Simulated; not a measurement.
# Ba2Zn2Sb2F2, PBE: a self-consistent calculation at fixed positions

Program: an electronic-structure code (development build), plane waves with its own PAW datasets. The cell is a known structure type with other elements put in, then strained and with its atoms displaced. It was generated, and needn't be a real material.

## Input

Lengths are in Å, energies in eV and positions fractional. Keys for the starting density, mixing and convergence are left out.

```yaml
crystal:
  lattice:
    - [4.442875, 0.006409, 0.003436]
    - [0.006409, 4.400861, -0.004968]
    - [0.007309, -0.010566, 9.376271]
  atoms:
    - { symbol: Ba, position: [0.241421, 0.236377, 0.373597] }
    - { symbol: Ba, position: [0.752137, 0.748684, 0.651782] }
    - { symbol: Zn, position: [0.239804, 0.753587, 0.002875] }
    - { symbol: Zn, position: [0.755317, 0.250397, 0.005246] }
    - { symbol: Sb, position: [0.250937, 0.262245, 0.803931] }
    - { symbol: Sb, position: [0.735349, 0.731389, 0.189797] }
    - { symbol: F, position: [0.237892, 0.748616, 0.504312] }
    - { symbol: F, position: [0.747651, 0.242021, 0.504494] }
kpoints:
  mp_grid: { grid: [4, 4, 2], shift: [0.0, 0.0, 0.0] }
magnetization:
  spin_polarized: false
scf:
  occupations: { method: fermi_dirac }
  lower_state_search: "off"
hamiltonian:
  pseudopotentials: { kind: paw }
  xc: pbe
basis:
  ecutwfc: 420
```

## Result

- Free energy: -33131.0996 eV per cell, -4141.3875 eV per atom (its zero depends on the PAW datasets)
- Energy extrapolated to zero smearing: -33131.0883 eV per cell
- Valence electrons: 88
- k-points at the start of the run: 20
- Spin: not polarised

Electrons near each atom are the smooth valence density's integral over a sphere (radii in Å: Ba 1.40, Zn 1.40, Sb 1.40, F 0.96). The spheres may overlap, only waves up to 11 Å⁻¹ are summed, and the values aren't ionic charges.

| Atom | Electrons |
|---|---|
| Ba 1 | 7.42 |
| Ba 2 | 7.41 |
| Zn 3 | 11.08 |
| Zn 4 | 11.09 |
| Sb 5 | 13.19 |
| Sb 6 | 13.18 |
| F 7 | 6.73 |
| F 8 | 6.73 |

Long-wave Fourier components of the smooth valence density, as its integral over the cell times exp(-iG·r), in electrons:

| h k l | d, Å | Re | Im |
|---|---|---|---|
| 0 0 1 | 9.376 | 7.95 | 0.90 |
| 0 0 2 | 4.688 | 13.0 | -2.09 |
| 1 0 0 | 4.443 | 0.62 | -0.02 |
| 0 1 0 | 4.401 | -1.32 | -0.03 |
| 1 0 1 | 4.017 | 12.5 | 1.74 |
| 1 0 -1 | 4.013 | -12.7 | 0.30 |
| 0 1 -1 | 3.987 | -13.4 | 0.96 |
| 0 1 1 | 3.980 | 11.2 | 1.05 |
| 1 0 2 | 3.227 | 22.1 | -0.03 |
| 1 0 -2 | 3.222 | -18.4 | -1.35 |
| 0 1 -2 | 3.212 | -17.8 | -1.32 |
| 0 1 2 | 3.205 | 21.3 | -0.04 |
| 1 1 0 | 3.131 | 2.92 | -0.76 |
| 0 0 3 | 3.125 | -4.00 | -2.89 |

This state isn't known to be the ground state.
